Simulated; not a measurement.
# K4P4Na2In2, r2SCAN with spin-orbit coupling: a self-consistent calculation at fixed positions

Program: an electronic-structure code (development build), plane waves with its own PAW datasets. The cell is strained, with displaced atoms. It was generated, and needn't be a real material.

## Input

Lengths are in Å, energies in eV and positions fractional. Keys for the starting density, mixing and convergence are left out.

```yaml
crystal:
  lattice:
    - [-0.005585, -0.007351, 6.668195]
    - [6.69959, 0.003648, -0.005603]
    - [3.356674, 7.547602, -3.345161]
  atoms:
    - { symbol: K, position: [0.81772, 0.416257, 0.663386] }
    - { symbol: K, position: [0.212726, 0.565494, 0.386074] }
    - { symbol: K, position: [0.686533, 0.036918, 0.329571] }
    - { symbol: K, position: [0.289903, 0.937845, 0.616044] }
    - { symbol: P, position: [0.62895, 0.627174, 0.217631] }
    - { symbol: P, position: [0.392535, 0.382906, 0.777439] }
    - { symbol: P, position: [0.947899, 0.826702, 0.793911] }
    - { symbol: P, position: [0.08788, 0.148927, 0.195391] }
    - { symbol: Na, position: [0.264616, 0.962146, 0.033924] }
    - { symbol: Na, position: [0.787716, 0.047092, 0.017807] }
    - { symbol: In, position: [0.758242, 0.51475, 0.042996] }
    - { symbol: In, position: [0.25547, 0.522831, 0.990198] }
kpoints:
  mp_grid: { grid: [3, 3, 3], shift: [0.0, 0.0, 0.5] }
magnetization:
  noncollinear: true
  spin_orbit: true
scf:
  occupations: { method: cold, width: 0.0621 }
hamiltonian:
  pseudopotentials: { kind: paw_fr }
  xc: r2scan
basis:
  ecutwfc: 500
```

## Result

- Free energy: -23389.7651 eV per cell, -1949.1471 eV per atom (its zero depends on the PAW datasets)
- Energy extrapolated to zero smearing: -23389.7651 eV per cell
- Valence electrons: 100
- k-points at the start of the run: 14
- Spin: spinor wavefunctions, with every site's spin moment under 0.01 μB

Electrons near each atom are the smooth valence density's integral over a sphere (radii in Å: K 1.40, P 1.39, Na 1.40, In 1.40). The spheres may overlap, only waves up to 11 Å⁻¹ are summed, and the values aren't ionic charges.

| Atom | Electrons |
|---|---|
| K 1 | 7.84 |
| K 2 | 7.85 |
| K 3 | 7.85 |
| K 4 | 7.85 |
| P 5 | 4.48 |
| P 6 | 4.28 |
| P 7 | 4.38 |
| P 8 | 4.40 |
| Na 9 | 8.37 |
| Na 10 | 8.50 |
| In 11 | 11.43 |
| In 12 | 11.42 |

Long-wave Fourier components of the smooth valence density, as its integral over the cell times exp(-iG·r), in electrons:

| h k l | d, Å | Re | Im |
|---|---|---|---|
| 0 0 1 | 7.542 | 24.1 | -4.96 |
| 0 1 1 | 6.125 | -5.00 | -3.37 |
| 0 1 0 | 6.120 | -7.05 | 2.95 |
| 1 0 -1 | 6.104 | -2.92 | 0.81 |
| 1 0 0 | 6.094 | 2.86 | -1.50 |
| 1 -1 -1 | 4.730 | -4.72 | 1.43 |
| 1 1 0 | 4.722 | 8.34 | -1.28 |
| 0 1 2 | 4.024 | -5.36 | 1.22 |
| 0 1 -1 | 4.019 | -4.68 | 3.64 |
| 1 0 -2 | 4.019 | -3.60 | -6.20 |
| 1 -1 -2 | 4.011 | 12.9 | 0.84 |
| 1 0 1 | 4.010 | 5.95 | 5.03 |
| 1 1 -1 | 4.004 | 0.65 | -2.50 |
| 1 -1 0 | 4.003 | -8.58 | 0.49 |

This state isn't known to be the ground state.
